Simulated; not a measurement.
# ZnAl2Se4, r2SCAN: a self-consistent calculation at fixed positions

Program: an electronic-structure code (development build), plane waves with its own PAW datasets. The cell is a crystal's, with a point defect. It was generated, and needn't be a real material.

## Input

Lengths are in Å, energies in eV and positions fractional. Keys for the starting density, mixing and convergence are left out.

```yaml
crystal:
  lattice:
    - [0.005437, 5.547515, -0.011206]
    - [5.544721, 0.005437, -0.010634]
    - [2.785611, 2.787574, -5.590951]
  atoms:
    - { symbol: Zn, position: [0.021575, 0.984196, 0.984331] }
    - { symbol: Al, position: [0.719552, 0.245603, 0.518355] }
    - { symbol: Se, position: [0.377287, 0.38841, 0.737972] }
    - { symbol: Al, position: [0.609956, 0.12793, 0.234941] }
    - { symbol: Se, position: [0.866621, 0.853328, 0.772144] }
    - { symbol: Se, position: [0.105226, 0.589464, 0.300222] }
    - { symbol: Se, position: [0.506732, 0.500131, 0.001735] }
kpoints:
  mp_grid: { grid: [4, 4, 3], shift: [0.0, 0.5, 0.0] }
magnetization:
  spin_polarized: false
scf:
  occupations: { method: fermi_dirac, width: 0.0396 }
  lower_state_search: "off"
hamiltonian:
  pseudopotentials: { kind: paw }
  xc: r2scan
basis:
  ecutwfc: 500
```

## Result

- Free energy: -26318.1148 eV per cell, -3759.7307 eV per atom (its zero depends on the PAW datasets)
- Energy extrapolated to zero smearing: -26318.1058 eV per cell
- Valence electrons: 82
- k-points at the start of the run: 24
- Spin: not polarised

Electrons near each atom are the smooth valence density's integral over a sphere (radii in Å: Zn 1.40, Al 1.40, Se 1.40). The spheres may overlap, only waves up to 11 Å⁻¹ are summed, and the values aren't ionic charges.

| Atom | Electrons |
|---|---|
| Zn 1 | 11.37 |
| Al 2 | 2.29 |
| Se 3 | 15.17 |
| Al 4 | 2.06 |
| Se 5 | 15.20 |
| Se 6 | 15.10 |
| Se 7 | 15.26 |

Long-wave Fourier components of the smooth valence density, as the integral over the cell of the density times exp(-iG·r), in electrons:

| h k l | d, Å | Re | Im |
|---|---|---|---|
| 0 0 1 | 5.580 | 19.3 | 13.8 |
| 1 0 1 | 4.976 | -12.0 | -6.18 |
| 0 1 1 | 4.973 | 6.18 | 11.2 |
| 1 0 0 | 4.960 | 5.30 | -5.95 |
| 0 1 0 | 4.958 | -16.0 | 7.64 |
| 1 1 1 | 3.925 | 9.46 | -0.08 |
| 1 -1 0 | 3.918 | 32.0 | -1.92 |
| 1 1 2 | 3.219 | 17.0 | -33.5 |
| 1 -1 1 | 3.207 | 25.9 | 31.6 |
| 1 -1 -1 | 3.206 | 23.0 | -37.2 |
| 1 1 0 | 3.202 | 15.8 | 33.4 |
| 1 0 2 | 3.095 | -7.89 | 15.1 |
| 0 1 2 | 3.095 | -0.67 | -6.08 |
| 1 0 -1 | 3.084 | 2.74 | 10.4 |

This state isn't known to be the ground state.
